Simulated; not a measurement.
# BaZn2P2, PBE: a self-consistent calculation at fixed positions

Program: an electronic-structure code (development build), plane waves with its own PAW datasets. The cell is a crystal's, with a point defect. It was generated, and needn't be a real material.

## Input

Lengths are in Å, energies in eV and positions fractional. Keys for the starting density, mixing and convergence are left out.

```yaml
crystal:
  lattice:
    - [0.00542, 4.189924, -0.083397]
    - [4.04711, 0.00542, -0.056654]
    - [2.1195, 2.234918, -7.080417]
  atoms:
    - { symbol: Ba, position: [0.001992, 0.009646, 0.002679] }
    - { symbol: Zn, position: [0.365231, 0.362767, 0.281286] }
    - { symbol: P, position: [0.624497, 0.644006, 0.729529] }
    - { symbol: P, position: [0.75556, 0.250916, 0.500703] }
    - { symbol: Zn, position: [0.253666, 0.740587, 0.502592] }
kpoints:
  mp_grid: { grid: [5, 5, 3], shift: [0.0, 0.0, 0.0] }
magnetization:
  spin_polarized: false
scf:
  occupations: { method: fermi_dirac }
  lower_state_search: "off"
hamiltonian:
  pseudopotentials: { kind: paw }
  xc: pbe
basis:
  ecutwfc: 420
```

## Result

- Free energy: -14099.7120 eV per cell, -2819.9424 eV per atom (its zero depends on the PAW datasets)
- Energy extrapolated to zero smearing: -14099.6835 eV per cell
- Valence electrons: 44
- k-points at the start of the run: 38
- Spin: not polarised

Electrons near each atom are the smooth valence density's integral over a sphere (radii in Å: Ba 1.40, Zn 1.40, P 1.39). The spheres may overlap, only waves up to 11 Å⁻¹ are summed, and the values aren't ionic charges.

| Atom | Electrons |
|---|---|
| Ba 1 | 7.33 |
| Zn 2 | 11.29 |
| P 3 | 4.35 |
| P 4 | 4.28 |
| Zn 5 | 11.20 |

Long-wave Fourier components of the smooth valence density, as its integral over the cell times exp(-iG·r), in electrons:

| h k l | d, Å | Re | Im |
|---|---|---|---|
| 0 0 1 | 7.004 | -10.0 | -6.72 |
| 1 0 1 | 4.056 | -2.20 | 12.2 |
| 1 0 0 | 3.969 | -3.48 | -12.2 |
| 0 1 1 | 3.916 | -2.47 | -1.67 |
| 0 1 0 | 3.859 | -3.59 | 1.44 |
| 0 0 2 | 3.502 | 4.97 | 2.46 |
| 1 0 2 | 3.180 | 12.9 | -4.03 |
| 0 1 2 | 3.100 | 12.4 | 9.06 |
| 1 0 -1 | 3.058 | 12.3 | 3.49 |
| 0 1 -1 | 3.017 | 12.9 | -9.95 |
| 1 1 1 | 2.912 | 3.23 | -0.86 |
| 1 -1 0 | 2.907 | 3.25 | 0.96 |
| 1 1 2 | 2.735 | 10.0 | -6.68 |
| 1 -1 1 | 2.692 | 10.0 | -7.15 |

This state isn't known to be the ground state.
